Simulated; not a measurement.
# Pt4Tb2, PBE: a self-consistent calculation at fixed positions

Program: an electronic-structure code (development build), plane waves with its own PAW datasets. The cell is a known structure type with other elements put in, then strained and with its atoms displaced. It was generated, and needn't be a real material.

## Input

Lengths are in Å, energies in eV and positions fractional. Keys for the starting density, mixing and convergence are left out.

```yaml
crystal:
  lattice:
    - [5.285172, 0.019406, -0.009119]
    - [-2.62578, 4.552606, 1.8e-05]
    - [-0.018681, -3.045836, 4.343694]
  atoms:
    - { symbol: Pt, position: [0.45855, 0.984264, 0.992496] }
    - { symbol: Pt, position: [0.015, 0.499051, 0.011951] }
    - { symbol: Pt, position: [0.493878, 0.446784, 0.012857] }
    - { symbol: Pt, position: [0.483926, 0.011567, 0.491801] }
    - { symbol: Tb, position: [0.080966, 0.200062, 0.346786] }
    - { symbol: Tb, position: [0.89097, 0.726463, 0.630983] }
kpoints:
  mp_grid: { grid: [4, 5, 4], shift: [0.0, 0.5, 0.5] }
magnetization:
  spin_polarized: false
scf:
  occupations: { method: fermi_dirac }
  lower_state_search: "off"
hamiltonian:
  pseudopotentials: { kind: paw }
  xc: pbe
basis:
  ecutwfc: 420
```

## Result

- Free energy: -69973.7472 eV per cell, -11662.2912 eV per atom (its zero depends on the PAW datasets)
- Energy extrapolated to zero smearing: -69972.9511 eV per cell
- Valence electrons: 110
- k-points at the start of the run: 40
- Spin: not polarised

Electrons near each atom are the smooth valence density's integral over a sphere (radii in Å: Pt 1.40, Tb 1.40). The spheres may overlap, only waves up to 11 Å⁻¹ are summed, and the values aren't ionic charges.

| Atom | Electrons |
|---|---|
| Pt 1 | 17.49 |
| Pt 2 | 17.33 |
| Pt 3 | 17.44 |
| Pt 4 | 17.31 |
| Tb 5 | 17.05 |
| Tb 6 | 17.08 |

Long-wave Fourier components of the smooth valence density, as the integral over the cell of the density times exp(-iG·r), in electrons:

| h k l | d, Å | Re | Im |
|---|---|---|---|
| 0 0 1 | 4.341 | 9.62 | -3.52 |
| 1 0 0 | 4.322 | -3.41 | -4.74 |
| 0 1 -1 | 4.308 | -5.77 | -0.92 |
| 1 -1 0 | 4.305 | -9.93 | -9.93 |
| 1 0 -1 | 3.757 | -1.81 | -3.94 |
| 0 1 0 | 3.733 | 2.79 | -3.45 |
| 1 -1 1 | 3.731 | 4.97 | -2.70 |
| 0 1 -2 | 2.652 | -19.5 | -9.58 |
| 1 -1 -1 | 2.652 | -20.6 | 2.73 |
| 1 0 1 | 2.650 | -19.5 | -5.82 |
| 1 1 -1 | 2.644 | 19.4 | 6.21 |
| 2 -1 0 | 2.643 | 19.2 | 9.62 |
| 1 -2 1 | 2.628 | 21.4 | 0.04 |
| 1 0 -2 | 2.269 | -28.4 | -1.70 |

This state isn't known to be the ground state. Spin polarisation was switched off, and a magnetic state may lie much lower.
